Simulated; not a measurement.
# Mo6Te8, PBE: a self-consistent calculation at fixed positions

Program: an electronic-structure code (development build), plane waves with its own PAW datasets. The cell is strained, with displaced atoms. It was generated, and needn't be a real material.

## Input

Lengths are in Å, energies in eV and positions fractional. Keys for the starting density, mixing and convergence are left out.

```yaml
crystal:
  lattice:
    - [5.152869, 2.946765, 3.916462]
    - [-5.182893, 2.988863, 3.923942]
    - [0.021446, -5.982304, 3.95544]
  atoms:
    - { symbol: Mo, position: [0.954439, 0.288325, 0.121041] }
    - { symbol: Mo, position: [0.063046, 0.936574, 0.265184] }
    - { symbol: Mo, position: [0.274161, 0.098201, 0.982727] }
    - { symbol: Mo, position: [0.016231, 0.744029, 0.884021] }
    - { symbol: Mo, position: [0.908438, 0.050616, 0.75129] }
    - { symbol: Mo, position: [0.735609, 0.935144, 0.053265] }
    - { symbol: Te, position: [0.281108, 0.284781, 0.263534] }
    - { symbol: Te, position: [0.726752, 0.66877, 0.706099] }
    - { symbol: Te, position: [0.877625, 0.610016, 0.220002] }
    - { symbol: Te, position: [0.205453, 0.845436, 0.600181] }
    - { symbol: Te, position: [0.587865, 0.235111, 0.884377] }
    - { symbol: Te, position: [0.120162, 0.379267, 0.766969] }
    - { symbol: Te, position: [0.733928, 0.102431, 0.395715] }
    - { symbol: Te, position: [0.351518, 0.780602, 0.092183] }
kpoints:
  mp_grid: { grid: [3, 3, 3], shift: [0.5, 0.5, 0.5] }
magnetization:
  spin_polarized: false
scf:
  occupations: { method: fermi_dirac }
  lower_state_search: "off"
hamiltonian:
  pseudopotentials: { kind: paw }
  xc: pbe
basis:
  ecutwfc: 420
```

## Result

- Free energy: -85575.0642 eV per cell, -6112.5046 eV per atom (its zero depends on the PAW datasets)
- Energy extrapolated to zero smearing: -85574.9044 eV per cell
- Valence electrons: 212
- k-points at the start of the run: 14
- Spin: not polarised

Electrons near each atom are the smooth valence density's integral over a sphere (radii in Å: Mo 1.40, Te 1.40). The spheres may overlap, only waves up to 11 Å⁻¹ are summed, and the values aren't ionic charges.

| Atom | Electrons |
|---|---|
| Mo 1 | 12.80 |
| Mo 2 | 12.78 |
| Mo 3 | 13.05 |
| Mo 4 | 13.02 |
| Mo 5 | 12.68 |
| Mo 6 | 12.71 |
| Te 7 | 14.42 |
| Te 8 | 14.22 |
| Te 9 | 14.34 |
| Te 10 | 14.22 |
| Te 11 | 14.24 |
| Te 12 | 14.17 |
| Te 13 | 14.18 |
| Te 14 | 14.31 |

Long-wave Fourier components of the smooth valence density, as its integral over the cell times exp(-iG·r), in electrons:

| h k l | d, Å | Re | Im |
|---|---|---|---|
| 0 0 1 | 7.157 | 40.2 | -1.93 |
| 0 1 0 | 7.137 | 33.6 | -0.17 |
| 1 0 0 | 7.096 | 40.9 | 1.04 |
| 0 1 -1 | 5.186 | 10.7 | 0.74 |
| 1 -1 0 | 5.168 | 2.65 | -9.58 |
| 1 0 -1 | 5.149 | 4.53 | -4.01 |
| 1 0 1 | 4.936 | -5.34 | -4.01 |
| 0 1 1 | 4.931 | -3.36 | -10.8 |
| 1 1 0 | 4.907 | -4.32 | 9.80 |
| 1 -1 1 | 4.201 | -1.32 | -0.15 |
| 1 -1 -1 | 4.179 | -6.40 | -4.80 |
| 1 1 -1 | 4.173 | -9.65 | -5.78 |
| 1 1 1 | 3.932 | -19.2 | 2.53 |
| 0 0 2 | 3.579 | -29.1 | -6.39 |

This state isn't known to be the ground state.
